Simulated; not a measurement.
# Bi4Te2CdS9, PBE: a self-consistent calculation at fixed positions

Program: an electronic-structure code (development build), plane waves with its own PAW datasets. The cell is a slab in vacuum. It was generated, and needn't be a real material.

## Input

Lengths are in Å, energies in eV and positions fractional. Keys for the starting density, mixing and convergence are left out.

```yaml
crystal:
  lattice:
    - [4.10153, 0.0, 0.0]
    - [-2.015051, 6.771653, 0.0]
    - [0.0, 0.0, 23.359478]
  atoms:
    - { symbol: Bi, position: [0.778651, 0.522986, 0.062563] }
    - { symbol: Bi, position: [0.298959, 0.642026, 0.223836] }
    - { symbol: Bi, position: [0.485271, 0.995057, 0.512733] }
    - { symbol: Bi, position: [0.751896, 0.539407, 0.431518] }
    - { symbol: Te, position: [0.204705, 0.425023, 0.592874] }
    - { symbol: Te, position: [0.057988, 0.121095, 0.351804] }
    - { symbol: Cd, position: [0.035319, 0.073062, 0.138812] }
    - { symbol: S, position: [0.643666, 0.366104, 0.164735] }
    - { symbol: S, position: [0.414401, 0.807616, 0.120478] }
    - { symbol: S, position: [0.11748, 0.243908, 0.04358] }
    - { symbol: S, position: [0.922454, 0.908538, 0.246338] }
    - { symbol: S, position: [0.111337, 0.272579, 0.474318] }
    - { symbol: S, position: [0.834565, 0.713831, 0.54615] }
    - { symbol: S, position: [0.43488, 0.822616, 0.396916] }
    - { symbol: S, position: [0.55102, 0.174288, 0.622383] }
    - { symbol: S, position: [0.701955, 0.35494, 0.326533] }
kpoints:
  mp_grid: { grid: [5, 3, 1], shift: [0.0, 0.5, 0.0] }
magnetization:
  spin_polarized: false
scf:
  occupations: { method: fermi_dirac }
  lower_state_search: "off"
hamiltonian:
  pseudopotentials: { kind: paw }
  xc: pbe
basis:
  ecutwfc: 420
```

## Result

- Free energy: -79921.1381 eV per cell, -4995.0711 eV per atom (its zero depends on the PAW datasets)
- Energy extrapolated to zero smearing: -79921.0277 eV per cell
- Valence electrons: 166
- k-points at the start of the run: 8
- Spin: not polarised

Electrons near each atom are the smooth valence density's integral over a sphere (radii in Å: Bi 1.40, Te 1.40, Cd 1.40, S 1.32). The spheres may overlap, only waves up to 11 Å⁻¹ are summed, and the values aren't ionic charges.

| Atom | Electrons |
|---|---|
| Bi 1 | 12.61 |
| Bi 2 | 12.59 |
| Bi 3 | 12.60 |
| Bi 4 | 12.63 |
| Te 5 | 13.84 |
| Te 6 | 13.86 |
| Cd 7 | 18.62 |
| S 8 | 5.21 |
| S 9 | 5.23 |
| S 10 | 5.19 |
| S 11 | 5.20 |
| S 12 | 5.18 |
| S 13 | 5.15 |
| S 14 | 5.15 |
| S 15 | 5.08 |
| S 16 | 5.20 |

Long-wave Fourier components of the smooth valence density, as its integral over the cell times exp(-iG·r), in electrons:

| h k l | d, Å | Re | Im |
|---|---|---|---|
| 0 0 1 | 23.360 | -32.1 | -65.0 |
| 0 0 2 | 11.680 | 23.5 | -35.4 |
| 0 0 3 | 7.787 | -20.6 | -11.9 |
| 0 1 0 | 6.772 | -3.78 | -14.2 |
| 0 1 1 | 6.504 | 3.00 | -4.27 |
| 0 1 -1 | 6.504 | -2.68 | 12.5 |
| 0 1 2 | 5.858 | -13.3 | -2.47 |
| 0 1 -2 | 5.858 | -4.00 | -9.61 |
| 0 0 4 | 5.840 | -23.1 | -11.8 |
| 0 1 3 | 5.110 | -18.7 | -16.9 |
| 0 1 -3 | 5.110 | -7.36 | -10.8 |
| 0 0 5 | 4.672 | 7.70 | 8.06 |
| 0 1 4 | 4.423 | -19.0 | 24.2 |
| 0 1 -4 | 4.423 | 5.09 | 19.7 |

This state isn't known to be the ground state.
